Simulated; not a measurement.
# Au2CsRbI6, PBE: a self-consistent calculation at fixed positions

Program: an electronic-structure code (development build), plane waves with its own PAW datasets. The cell is a crystal's, with a point defect. It was generated, and needn't be a real material.

## Input

Lengths are in Å, energies in eV and positions fractional. Keys for the starting density, mixing and convergence are left out.

```yaml
crystal:
  lattice:
    - [3.350896, 3.941726, 5.865518]
    - [3.350864, -3.941266, 5.865227]
    - [8.670737, 3.6e-05, 0.00025]
  atoms:
    - { symbol: Au, position: [0.965532, 0.961681, 0.064405] }
    - { symbol: Au, position: [0.518968, 0.482401, 0.553475] }
    - { symbol: Cs, position: [0.729208, 0.742579, 0.837192] }
    - { symbol: Rb, position: [0.283049, 0.317556, 0.226116] }
    - { symbol: I, position: [0.216045, 0.774924, 0.193106] }
    - { symbol: I, position: [0.175289, 0.720686, 0.836371] }
    - { symbol: I, position: [0.714099, 0.214465, 0.810047] }
    - { symbol: I, position: [0.786536, 0.265082, 0.205511] }
    - { symbol: I, position: [0.779604, 0.714781, 0.374655] }
    - { symbol: I, position: [0.281612, 0.283055, 0.649544] }
kpoints:
  mp_grid: { grid: [3, 3, 3], shift: [0.5, 0.5, 0.0] }
magnetization:
  spin_polarized: false
scf:
  occupations: { method: fermi_dirac }
  lower_state_search: "off"
hamiltonian:
  pseudopotentials: { kind: paw }
  xc: pbe
basis:
  ecutwfc: 420
```

## Result

- Free energy: -80317.7990 eV per cell, -8031.7799 eV per atom (its zero depends on the PAW datasets)
- Energy extrapolated to zero smearing: -80317.7873 eV per cell
- Valence electrons: 158
- k-points at the start of the run: 14
- Spin: not polarised

Electrons near each atom are the smooth valence density's integral over a sphere (radii in Å: Au 1.40, Cs 1.40, Rb 1.40, I 1.40). The spheres may overlap, only waves up to 11 Å⁻¹ are summed, and the values aren't ionic charges.

| Atom | Electrons |
|---|---|
| Au 1 | 18.21 |
| Au 2 | 17.75 |
| Cs 3 | 6.70 |
| Rb 4 | 7.46 |
| I 5 | 15.49 |
| I 6 | 15.10 |
| I 7 | 15.10 |
| I 8 | 15.12 |
| I 9 | 15.09 |
| I 10 | 15.10 |

Long-wave Fourier components of the smooth valence density, as its integral over the cell times exp(-iG·r), in electrons:

| h k l | d, Å | Re | Im |
|---|---|---|---|
| 0 0 1 | 7.529 | 7.75 | -2.58 |
| 1 0 0 | 6.543 | 7.10 | 6.53 |
| 0 1 0 | 6.543 | -8.71 | 2.26 |
| 1 1 1 | 6.423 | 18.0 | 4.17 |
| 1 1 0 | 5.865 | 44.4 | 26.8 |
| 1 0 1 | 5.796 | 42.0 | -19.2 |
| 0 1 1 | 5.796 | 46.2 | -0.05 |
| 1 0 -1 | 4.375 | 21.9 | 16.1 |
| 0 1 -1 | 4.375 | 18.5 | 16.6 |
| 1 1 2 | 4.276 | -2.98 | -26.1 |
| 1 -1 0 | 3.942 | 13.4 | -13.0 |
| 2 1 1 | 3.909 | 15.4 | -5.04 |
| 1 2 1 | 3.909 | 11.4 | 5.76 |
| 1 1 -1 | 3.802 | 38.8 | 12.2 |

This state isn't known to be the ground state.
